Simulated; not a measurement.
# HgF2, r2SCAN: a self-consistent calculation at fixed positions

Program: an electronic-structure code (development build), plane waves with its own PAW datasets. The cell is a known structure type with other elements put in, then strained and with its atoms displaced. It was generated, and needn't be a real material.

## Input

Lengths are in Å, energies in eV and positions fractional. Keys for the starting density, mixing and convergence are left out.

```yaml
crystal:
  lattice:
    - [0.01934, 2.805498, 2.75096]
    - [2.748207, 0.055547, 2.714753]
    - [2.751896, 2.772981, 0.051858]
  atoms:
    - { symbol: Hg, position: [0.992836, 0.008452, 0.989971] }
    - { symbol: F, position: [0.25083, 0.238195, 0.255901] }
    - { symbol: F, position: [0.760664, 0.741542, 0.744602] }
kpoints:
  mp_grid: { grid: [6, 6, 6], shift: [0.0, 0.5, 0.0] }
magnetization:
  spin_polarized: false
scf:
  occupations: { method: methfessel_paxton, width: 0.0434 }
  lower_state_search: "off"
hamiltonian:
  pseudopotentials: { kind: paw }
  xc: r2scan
basis:
  ecutwfc: 500
```

## Result

- Free energy: -15446.3271 eV per cell, -5148.7757 eV per atom (its zero depends on the PAW datasets)
- Energy extrapolated to zero smearing: -15446.3271 eV per cell
- Valence electrons: 34
- k-points at the start of the run: 108
- Spin: not polarised

Electrons near each atom are the smooth valence density's integral over a sphere (radii in Å: Hg 1.40, F 0.96). The spheres may overlap, only waves up to 11 Å⁻¹ are summed, and the values aren't ionic charges.

| Atom | Electrons |
|---|---|
| Hg 1 | 18.32 |
| F 2 | 6.70 |
| F 3 | 6.70 |

Long-wave Fourier components of the smooth valence density, as its integral over the cell times exp(-iG·r), in electrons:

| h k l | d, Å | Re | Im |
|---|---|---|---|
| 1 1 1 | 3.208 | 13.1 | 0.72 |
| 1 0 0 | 3.178 | 13.4 | 0.57 |
| 0 0 1 | 3.128 | 12.5 | 0.81 |
| 0 1 0 | 3.122 | 13.0 | -0.67 |
| 1 0 1 | 2.760 | 1.10 | 1.65 |
| 0 1 1 | 2.740 | 1.15 | -0.53 |
| 1 1 0 | 2.706 | 1.10 | -0.38 |
| 2 1 1 | 1.964 | 15.4 | 0.69 |
| 1 1 2 | 1.953 | 15.3 | 1.09 |
| 1 -1 0 | 1.937 | 15.1 | -0.02 |
| 1 2 1 | 1.931 | 15.1 | 0.70 |
| 1 0 -1 | 1.920 | 15.0 | -0.40 |
| 0 1 -1 | 1.902 | 14.8 | -0.36 |
| 2 1 2 | 1.680 | 5.69 | 0.93 |

This state isn't known to be the ground state.
